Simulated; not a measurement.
# As4Ti4, r2SCAN: a self-consistent calculation at fixed positions

Program: an electronic-structure code (development build), plane waves with its own PAW datasets. The cell is a crystal's, with a point defect. It was generated, and needn't be a real material.

## Input

Lengths are in Å, energies in eV and positions fractional. Keys for the starting density, mixing and convergence are left out.

```yaml
crystal:
  lattice:
    - [1.823112, 3.243297, 0.003299]
    - [-1.89655, 3.285696, 0.050739]
    - [-0.159864, 0.105135, 12.416974]
  atoms:
    - { symbol: As, position: [0.998082, 0.038464, 0.994488] }
    - { symbol: As, position: [0.034716, 0.993102, 0.499465] }
    - { symbol: Ti, position: [0.318473, 0.336226, 0.743086] }
    - { symbol: As, position: [0.661907, 0.654091, 0.248714] }
    - { symbol: Ti, position: [0.310606, 0.339619, 0.126362] }
    - { symbol: Ti, position: [0.653974, 0.653944, 0.628968] }
    - { symbol: As, position: [0.352578, 0.324112, 0.375403] }
    - { symbol: Ti, position: [0.648543, 0.652544, 0.864483] }
kpoints:
  mp_grid: { grid: [6, 6, 2], shift: [0.5, 0.0, 0.5] }
magnetization:
  spin_polarized: false
scf:
  occupations: { method: fermi_dirac }
  lower_state_search: "off"
hamiltonian:
  pseudopotentials: { kind: paw }
  xc: r2scan
basis:
  ecutwfc: 500
```

## Result

- Free energy: -29475.7455 eV per cell, -3684.4682 eV per atom (its zero depends on the PAW datasets)
- Energy extrapolated to zero smearing: -29475.6214 eV per cell
- Valence electrons: 108
- k-points at the start of the run: 36
- Spin: not polarised

Electrons near each atom are the smooth valence density's integral over a sphere (radii in Å: As 1.40, Ti 1.40). The spheres may overlap, only waves up to 11 Å⁻¹ are summed, and the values aren't ionic charges.

| Atom | Electrons |
|---|---|
| As 1 | 14.26 |
| As 2 | 14.20 |
| Ti 3 | 11.07 |
| As 4 | 14.25 |
| Ti 5 | 10.75 |
| Ti 6 | 11.00 |
| As 7 | 13.99 |
| Ti 8 | 10.92 |

Long-wave Fourier components of the smooth valence density, as its integral over the cell times exp(-iG·r), in electrons:

| h k l | d, Å | Re | Im |
|---|---|---|---|
| 0 0 1 | 12.413 | -2.96 | -3.96 |
| 0 0 2 | 6.206 | 0.93 | 2.78 |
| 0 0 3 | 4.138 | 2.02 | 0.23 |
| 1 1 0 | 3.264 | -2.20 | -6.61 |
| 0 1 0 | 3.262 | -6.79 | -3.14 |
| 1 0 0 | 3.200 | -5.89 | -3.08 |
| 0 1 1 | 3.179 | -4.72 | 1.26 |
| 1 1 1 | 3.169 | 6.28 | -0.15 |
| 1 1 -1 | 3.144 | -5.23 | -6.00 |
| 0 1 -1 | 3.132 | 5.49 | -2.77 |
| 1 0 -1 | 3.109 | 6.95 | 0.94 |
| 0 0 4 | 3.103 | 6.13 | 2.39 |
| 1 0 1 | 3.088 | -1.34 | 5.88 |
| 0 1 2 | 2.924 | 32.3 | -4.65 |

This state isn't known to be the ground state.
